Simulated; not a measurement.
# CuCoP2O7, r2SCAN +U: a self-consistent calculation at fixed positions

Program: an electronic-structure code (development build), plane waves with its own PAW datasets. The cell matches entry 4030618 of the Crystallography Open Database, at 1.043 times its volume per atom.

## Input

Lengths are in Å, energies in eV and positions fractional. Keys for the starting density, mixing and convergence are left out.

```yaml
crystal:
  lattice:
    - [7.01065786, 0.0, 0.0]
    - [5.27615903, 4.21492475, 0.0]
    - [-4.36092941, 2.10775144, 4.19111976]
  atoms:
    - { symbol: Cu, position: [0.1731, 0.7462, 0.4502], spin: 1.0 }
    - { symbol: Co, position: [0.9221, 0.3688, 0.1959], spin: -3.0 }
    - { symbol: P, position: [0.14, 0.263, 0.828] }
    - { symbol: P, position: [0.962, 0.847, 0.828] }
    - { symbol: O, position: [0.852, 0.397, 0.847] }
    - { symbol: O, position: [0.007, 0.258, 0.526] }
    - { symbol: O, position: [0.63, 0.91, 0.123] }
    - { symbol: O, position: [0.905, 0.628, 0.683] }
    - { symbol: O, position: [0.288, 0.707, 0.841] }
    - { symbol: O, position: [0.492, 0.167, 0.529] }
    - { symbol: O, position: [0.058, 0.915, 0.118] }
kpoints:
  mp_grid: { grid: [6, 5, 4], shift: [0.5, 0.5, 0.0] }
magnetization:
  spin_polarized: true
scf:
  occupations: { method: gaussian, width: 0.0103 }
hamiltonian:
  pseudopotentials: { kind: paw }
  xc: r2scan
  hubbard:
    projectors: all-electron-ortho-atomic
    sites:
      - { species: Co, l: d, u_eff: 2.39 }
      - { species: Cu, l: d, u_eff: 3.43 }
basis:
  ecutwfc: 500
```

## Result

- Free energy: -17260.5509 eV per cell, -1569.1410 eV per atom (its zero depends on the PAW datasets)
- Energy extrapolated to zero smearing: -17260.5509 eV per cell
- Valence electrons: 88
- k-points at the start of the run: 60
- Spin: collinear
- Total spin moment of the cell: about -2.0 μB

Electrons near each atom are the smooth valence density's integral over a sphere (radii in Å: Cu 1.40, Co 1.39, P 1.39, O 0.95). The spheres may overlap, only waves up to 11 Å⁻¹ are summed, and the values aren't ionic charges. The spin moments are the program's own, from other spheres that don't overlap.

| Atom | Electrons | Spin moment, μB |
|---|---|---|
| Cu 1 | 18.19 | 0.75 |
| Co 2 | 16.40 | -2.58 |
| P 3 | 9.68 | 0.00 |
| P 4 | 9.31 | 0.00 |
| O 5 | 5.97 | 0.01 |
| O 6 | 6.03 | -0.02 |
| O 7 | 5.89 | 0.04 |
| O 8 | 5.96 | 0.00 |
| O 9 | 5.90 | 0.02 |
| O 10 | 6.02 | -0.02 |
| O 11 | 5.90 | 0.04 |

Long-wave Fourier components of the smooth valence density, as its integral over the cell times exp(-iG·r), in electrons:

| h k l | d, Å | Re | Im |
|---|---|---|---|
| 1 1 0 | 5.135 | 6.27 | -7.83 |
| 1 1 -1 | 5.122 | -0.07 | -10.0 |
| 1 0 -1 | 4.376 | -3.38 | 21.4 |
| 0 0 1 | 4.191 | -7.39 | -5.59 |
| 0 1 1 | 3.766 | -3.63 | -9.04 |
| 0 1 0 | 3.766 | -6.39 | 6.40 |
| 2 2 -1 | 3.242 | -9.50 | -9.19 |
| 1 2 0 | 3.044 | -20.7 | 36.0 |
| 1 0 0 | 3.029 | 26.5 | -4.64 |
| 1 0 -2 | 3.024 | -22.8 | -12.8 |
| 2 1 -1 | 3.018 | 4.85 | 19.0 |
| 2 1 -2 | 3.013 | 19.2 | -4.72 |
| 1 1 1 | 2.568 | -11.0 | -12.4 |
| 2 2 0 | 2.567 | 1.98 | 13.6 |

This state isn't known to be the ground state.
